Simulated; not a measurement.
# NdO3V, a composed functional: a self-consistent calculation at fixed positions

Program: an electronic-structure code (development build), plane waves with its own PAW datasets. The cell is strained, with displaced atoms. It was generated, and needn't be a real material.

## Input

Lengths are in Å, energies in eV and positions fractional. Keys for the starting density, mixing and convergence are left out.

```yaml
crystal:
  lattice:
    - [3.835115, -0.028534, -0.00234]
    - [-0.028534, 3.768959, -0.029533]
    - [-0.00234, -0.029533, 3.779038]
  atoms:
    - { symbol: Nd, position: [0.051883, 0.9773, 0.969544] }
    - { symbol: O, position: [0.515163, 0.513063, 0.984668] }
    - { symbol: O, position: [0.989088, 0.433212, 0.496616] }
    - { symbol: O, position: [0.498222, 0.977948, 0.483597] }
    - { symbol: V, position: [0.482075, 0.48443, 0.441484] }
kpoints:
  mp_grid: { grid: [5, 5, 5], shift: [0.0, 0.0, 0.0] }
magnetization:
  spin_polarized: false
scf:
  occupations: { method: fermi_dirac }
  lower_state_search: "off"
hamiltonian:
  pseudopotentials: { kind: paw }
  xc:
    exchange: { pbe: { weight: 1.0, kappa: 0.898, mu: 0.1562 } }
    correlation: pbesol
basis:
  ecutwfc: 420
```

## Result

- Free energy: -11867.0740 eV per cell, -2373.4148 eV per atom (its zero depends on the PAW datasets)
- Energy extrapolated to zero smearing: -11866.7902 eV per cell
- Valence electrons: 45
- k-points at the start of the run: 63
- Spin: not polarised

Electrons near each atom are the smooth valence density's integral over a sphere (radii in Å: Nd 1.40, O 0.95, V 1.40). The spheres may overlap, only waves up to 11 Å⁻¹ are summed, and the values aren't ionic charges.

| Atom | Electrons |
|---|---|
| Nd 1 | 11.57 |
| O 2 | 5.80 |
| O 3 | 5.74 |
| O 4 | 5.77 |
| V 5 | 14.03 |

Long-wave Fourier components of the smooth valence density, as the integral over the cell of the density times exp(-iG·r), in electrons:

| h k l | d, Å | Re | Im |
|---|---|---|---|
| 1 0 0 | 3.835 | -6.53 | -3.09 |
| 0 0 1 | 3.779 | -5.70 | -1.99 |
| 0 1 0 | 3.768 | -5.79 | -0.68 |
| 1 -1 0 | 2.708 | 8.90 | -0.57 |
| 1 0 -1 | 2.693 | 8.27 | -4.57 |
| 1 0 1 | 2.690 | 8.22 | 2.87 |
| 0 1 -1 | 2.689 | 8.63 | -0.12 |
| 1 1 0 | 2.668 | 9.28 | -2.75 |
| 0 1 1 | 2.648 | 7.59 | 5.93 |
| 1 -1 1 | 2.212 | 8.13 | -4.45 |
| 1 1 -1 | 2.192 | 7.19 | 0.33 |
| 1 -1 -1 | 2.191 | 7.10 | -2.62 |
| 1 1 1 | 2.167 | 8.22 | -1.19 |
| 2 0 0 | 1.917 | 16.0 | -0.60 |

This state isn't known to be the ground state. Spin polarisation was switched off, and a magnetic state may lie much lower.
